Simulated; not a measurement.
# Gd2PtSi4Al6, r2SCAN: a self-consistent calculation at fixed positions

Program: an electronic-structure code (development build), plane waves with its own PAW datasets. The cell is a crystal's, with a point defect. It was generated, and needn't be a real material.

## Input

Lengths are in Å, energies in eV and positions fractional. Keys for the starting density, mixing and convergence are left out.

```yaml
crystal:
  lattice:
    - [4.330214, 0.038701, -0.020328]
    - [-2.131591, 3.656044, 0.063808]
    - [-2.237038, 1.459006, 16.662878]
  atoms:
    - { symbol: Gd, position: [0.422302, 0.544325, 0.314318] }
    - { symbol: Gd, position: [0.562404, 0.451333, 0.69531] }
    - { symbol: Pt, position: [0.086267, 0.070667, 0.013762] }
    - { symbol: Si, position: [0.063474, 0.770439, 0.425367] }
    - { symbol: Si, position: [0.86275, 0.139843, 0.590124] }
    - { symbol: Al, position: [0.717764, 0.270178, 0.199518] }
    - { symbol: Si, position: [0.27814, 0.704818, 0.802326] }
    - { symbol: Al, position: [0.840737, 0.197742, 0.444514] }
    - { symbol: Si, position: [0.210992, 0.85185, 0.551415] }
    - { symbol: Al, position: [0.682651, 0.300439, 0.041277] }
    - { symbol: Al, position: [0.319393, 0.622783, 0.952511] }
    - { symbol: Al, position: [0.042819, 0.915196, 0.161543] }
    - { symbol: Al, position: [0.894651, 0.022742, 0.839416] }
kpoints:
  mp_grid: { grid: [5, 5, 1], shift: [0.0, 0.5, 0.0] }
magnetization:
  spin_polarized: false
scf:
  occupations: { method: fermi_dirac }
  lower_state_search: standard
hamiltonian:
  pseudopotentials: { kind: paw }
  xc: r2scan
basis:
  ecutwfc: 500
```

## Result

- Free energy: -37014.4059 eV per cell, -2847.2620 eV per atom (its zero depends on the PAW datasets)
- Energy extrapolated to zero smearing: -37014.2519 eV per cell
- Valence electrons: 88
- k-points at the start of the run: 13
- Spin: not polarised

Electrons near each atom are the smooth valence density's integral over a sphere (radii in Å: Gd 1.40, Pt 1.40, Si 1.40, Al 1.40). The spheres may overlap, only waves up to 11 Å⁻¹ are summed, and the values aren't ionic charges.

| Atom | Electrons |
|---|---|
| Gd 1 | 15.83 |
| Gd 2 | 15.85 |
| Pt 3 | 17.42 |
| Si 4 | 3.82 |
| Si 5 | 3.45 |
| Al 6 | 2.26 |
| Si 7 | 3.50 |
| Al 8 | 2.44 |
| Si 9 | 3.43 |
| Al 10 | 2.41 |
| Al 11 | 2.47 |
| Al 12 | 2.22 |
| Al 13 | 2.03 |

Long-wave Fourier components of the smooth valence density, as its integral over the cell times exp(-iG·r), in electrons:

| h k l | d, Å | Re | Im |
|---|---|---|---|
| 0 0 1 | 16.629 | 2.41 | 0.43 |
| 0 0 2 | 8.314 | -2.23 | -1.47 |
| 0 0 3 | 5.543 | 33.9 | -6.08 |
| 0 0 4 | 4.157 | 14.2 | -5.78 |
| 1 0 0 | 3.752 | -7.02 | -8.41 |
| 1 0 -1 | 3.715 | 23.7 | -3.69 |
| 1 -1 -1 | 3.697 | -4.01 | 0.02 |
| 0 1 0 | 3.656 | -9.11 | -4.18 |
| 0 1 1 | 3.650 | 21.8 | -7.10 |
| 1 -1 0 | 3.648 | 26.1 | -0.40 |
| 1 0 1 | 3.607 | 7.38 | -7.87 |
| 1 -1 -2 | 3.571 | 10.2 | 0.02 |
| 1 0 -2 | 3.511 | 19.6 | -3.67 |
| 0 1 -1 | 3.496 | 12.7 | -5.28 |

This state isn't known to be the ground state.
